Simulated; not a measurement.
# Sr2S2As6, PBE: a self-consistent calculation at fixed positions

Program: an electronic-structure code (development build), plane waves with its own PAW datasets. The cell is a known structure type with other elements put in, at an estimated volume. It was generated, and needn't be a real material.

## Input

Lengths are in Å, energies in eV and positions fractional. Keys for the starting density, mixing and convergence are left out.

```yaml
crystal:
  lattice:
    - [7.526774, 0.0, 0.0]
    - [0.0, 6.272006, 0.0]
    - [-1.527808, 0.0, 4.869571]
  atoms:
    - { symbol: Sr, position: [0.7016, 0.25, 0.3473] }
    - { symbol: Sr, position: [0.2984, 0.75, 0.6527] }
    - { symbol: S, position: [0.1566, 0.25, 0.0639] }
    - { symbol: S, position: [0.8434, 0.75, 0.9361] }
    - { symbol: As, position: [0.1081, 0.25, 0.6735] }
    - { symbol: As, position: [0.8919, 0.75, 0.3265] }
    - { symbol: As, position: [0.3287, 0.4855, 0.1743] }
    - { symbol: As, position: [0.6713, 0.9855, 0.8257] }
    - { symbol: As, position: [0.6713, 0.5145, 0.8257] }
    - { symbol: As, position: [0.3287, 0.0145, 0.1743] }
kpoints:
  mp_grid: { grid: [3, 3, 4], shift: [0.0, 0.0, 0.5] }
magnetization:
  spin_polarized: false
scf:
  occupations: { method: fermi_dirac, width: 0.0339 }
  lower_state_search: "off"
hamiltonian:
  pseudopotentials: { kind: paw }
  xc: pbe
basis:
  ecutwfc: 420
```

## Result

- Free energy: -38022.0542 eV per cell, -3802.2054 eV per atom (its zero depends on the PAW datasets)
- Energy extrapolated to zero smearing: -38022.0429 eV per cell
- Valence electrons: 122
- k-points at the start of the run: 12
- Spin: not polarised

Electrons near each atom are the smooth valence density's integral over a sphere (radii in Å: Sr 1.40, S 1.32, As 1.40). The spheres may overlap, only waves up to 11 Å⁻¹ are summed, and the values aren't ionic charges.

| Atom | Electrons |
|---|---|
| Sr 1 | 8.16 |
| Sr 2 | 8.16 |
| S 3 | 6.66 |
| S 4 | 6.66 |
| As 5 | 14.48 |
| As 6 | 14.48 |
| As 7 | 14.51 |
| As 8 | 14.51 |
| As 9 | 14.51 |
| As 10 | 14.51 |

Long-wave Fourier components of the smooth valence density, as its integral over the cell times exp(-iG·r), in electrons:

| h k l | d, Å | Re | Im |
|---|---|---|---|
| 1 0 0 | 7.182 | -4.11 | 0.00 |
| 0 0 1 | 4.870 | 11.2 | 0.00 |
| 1 0 -1 | 4.744 | 3.91 | 0.00 |
| 1 1 0 | 4.724 | -13.5 | 0.00 |
| 1 -1 0 | 4.724 | 13.5 | 0.00 |
| 0 1 1 | 3.846 | 4.23 | 0.00 |
| 0 1 -1 | 3.846 | -4.23 | 0.00 |
| 1 1 -1 | 3.783 | -25.8 | 0.00 |
| 1 -1 -1 | 3.783 | 25.8 | 0.00 |
| 2 0 0 | 3.591 | -31.6 | 0.00 |
| 1 0 1 | 3.565 | -28.4 | 0.00 |
| 2 0 -1 | 3.420 | -54.0 | 0.00 |
| 0 2 0 | 3.136 | 4.80 | 0.00 |
| 2 1 0 | 3.116 | -27.4 | 0.00 |

This state isn't known to be the ground state.
